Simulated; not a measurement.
# Te2NiSc5, PBE: a self-consistent calculation at fixed positions

Program: an electronic-structure code (development build), plane waves with its own PAW datasets. The cell is a crystal's, with a point defect. It was generated, and needn't be a real material.

## Input

Lengths are in Å, energies in eV and positions fractional. Keys for the starting density, mixing and convergence are left out.

```yaml
crystal:
  lattice:
    - [7.6717, -0.041243, -0.010299]
    - [-3.871568, 6.614133, 0.033907]
    - [-0.005218, 0.016823, 3.933194]
  atoms:
    - { symbol: Te, position: [0.303417, 0.622604, 0.012102] }
    - { symbol: Te, position: [0.687622, 0.337929, 0.023877] }
    - { symbol: Ni, position: [0.997395, 0.985351, 0.492594] }
    - { symbol: Sc, position: [0.625036, 0.986414, 0.523786] }
    - { symbol: Sc, position: [0.408723, 0.385806, 0.538006] }
    - { symbol: Sc, position: [0.969307, 0.594083, 0.461005] }
    - { symbol: Sc, position: [0.23652, 0.004946, 0.078196] }
    - { symbol: Sc, position: [0.023299, 0.248587, 0.042259] }
kpoints:
  mp_grid: { grid: [3, 3, 5], shift: [0.5, 0.5, 0.5] }
magnetization:
  spin_polarized: false
scf:
  occupations: { method: fermi_dirac }
  lower_state_search: "off"
hamiltonian:
  pseudopotentials: { kind: paw }
  xc: pbe
basis:
  ecutwfc: 420
```

## Result

- Free energy: -30482.2954 eV per cell, -3810.2869 eV per atom (its zero depends on the PAW datasets)
- Energy extrapolated to zero smearing: -30482.1504 eV per cell
- Valence electrons: 105
- k-points at the start of the run: 23
- Spin: not polarised

Electrons near each atom are the smooth valence density's integral over a sphere (radii in Å: Te 1.40, Ni 1.38, Sc 1.40). The spheres may overlap, only waves up to 11 Å⁻¹ are summed, and the values aren't ionic charges.

| Atom | Electrons |
|---|---|
| Te 1 | 14.27 |
| Te 2 | 14.28 |
| Ni 3 | 17.49 |
| Sc 4 | 9.35 |
| Sc 5 | 9.46 |
| Sc 6 | 9.51 |
| Sc 7 | 9.56 |
| Sc 8 | 9.69 |

Long-wave Fourier components of the smooth valence density, as its integral over the cell times exp(-iG·r), in electrons:

| h k l | d, Å | Re | Im |
|---|---|---|---|
| 1 -1 0 | 6.662 | 1.94 | -0.79 |
| 1 0 0 | 6.600 | 11.9 | -7.55 |
| 0 1 0 | 6.593 | 3.46 | -10.7 |
| 0 0 1 | 3.933 | -0.72 | -7.93 |
| 2 -1 0 | 3.836 | 20.3 | -13.5 |
| 1 -2 0 | 3.832 | 22.5 | 5.56 |
| 1 1 0 | 3.796 | 24.6 | 4.77 |
| 1 -1 -1 | 3.397 | -16.5 | 1.25 |
| 0 1 1 | 3.391 | -17.9 | -10.9 |
| 1 0 1 | 3.382 | -13.0 | -15.7 |
| 1 -1 1 | 3.377 | -24.0 | 5.27 |
| 1 0 -1 | 3.376 | -8.42 | -4.24 |
| 0 1 -1 | 3.365 | -16.5 | -8.11 |
| 2 -2 0 | 3.331 | -3.43 | -1.58 |

This state isn't known to be the ground state.
